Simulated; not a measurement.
# Mn2C2ZrLi, r2SCAN: a self-consistent calculation at fixed positions

Program: an electronic-structure code (development build), plane waves with its own PAW datasets. The cell is a crystal's, with a point defect. It was generated, and needn't be a real material.

## Input

Lengths are in Å, energies in eV and positions fractional. Keys for the starting density, mixing and convergence are left out.

```yaml
crystal:
  lattice:
    - [3.889285, -0.000464, 2.1e-05]
    - [-0.000464, 3.88903, 0.000702]
    - [3.1e-05, 0.001012, 5.605683]
  atoms:
    - { symbol: Mn, position: [0.009716, 0.040511, 1.6e-05] }
    - { symbol: Mn, position: [0.477248, 0.488434, 0.022748] }
    - { symbol: C, position: [0.988915, 0.529578, 0.767976] }
    - { symbol: C, position: [0.514477, 0.000187, 0.243667] }
    - { symbol: Zr, position: [0.017429, 0.998159, 0.492696] }
    - { symbol: Li, position: [0.488547, 0.473273, 0.547154] }
kpoints:
  mp_grid: { grid: [5, 5, 3], shift: [0.0, 0.0, 0.0] }
magnetization:
  spin_polarized: false
scf:
  occupations: { method: fermi_dirac, width: 0.075 }
  lower_state_search: "off"
hamiltonian:
  pseudopotentials: { kind: paw }
  xc: r2scan
total_charge: 1
basis:
  ecutwfc: 500
```

## Result

- Free energy: -12717.5614 eV per cell, -2119.5936 eV per atom (its zero depends on the PAW datasets)
- Energy extrapolated to zero smearing: -12717.5027 eV per cell
- Valence electrons: 52
- k-points at the start of the run: 38
- Spin: not polarised

Electrons near each atom are the smooth valence density's integral over a sphere (radii in Å: Mn 1.40, C 1.06, Zr 1.40, Li 1.40). The spheres may overlap, only waves up to 11 Å⁻¹ are summed, and the values aren't ionic charges.

| Atom | Electrons |
|---|---|
| Mn 1 | 14.27 |
| Mn 2 | 14.11 |
| C 3 | 3.45 |
| C 4 | 3.49 |
| Zr 5 | 9.80 |
| Li 6 | 2.94 |

Long-wave Fourier components of the smooth valence density, as its integral over the cell times exp(-iG·r), in electrons:

| h k l | d, Å | Re | Im |
|---|---|---|---|
| 0 0 1 | 5.606 | 15.2 | -1.62 |
| 1 0 0 | 3.889 | 5.45 | -2.92 |
| 0 1 0 | 3.889 | 5.10 | -3.59 |
| 0 1 1 | 3.196 | -5.29 | -7.55 |
| 1 0 1 | 3.196 | -4.12 | 4.30 |
| 1 0 -1 | 3.196 | -3.79 | -7.01 |
| 0 1 -1 | 3.195 | -4.29 | 1.07 |
| 0 0 2 | 2.803 | 21.8 | -2.98 |
| 1 -1 0 | 2.750 | 22.2 | 1.41 |
| 1 1 0 | 2.750 | 21.6 | -0.57 |
| 1 -1 -1 | 2.469 | 10.7 | 3.96 |
| 1 1 1 | 2.469 | 11.1 | -1.75 |
| 1 -1 1 | 2.469 | 12.2 | 2.09 |
| 1 1 -1 | 2.469 | 10.9 | 0.17 |

This state isn't known to be the ground state.
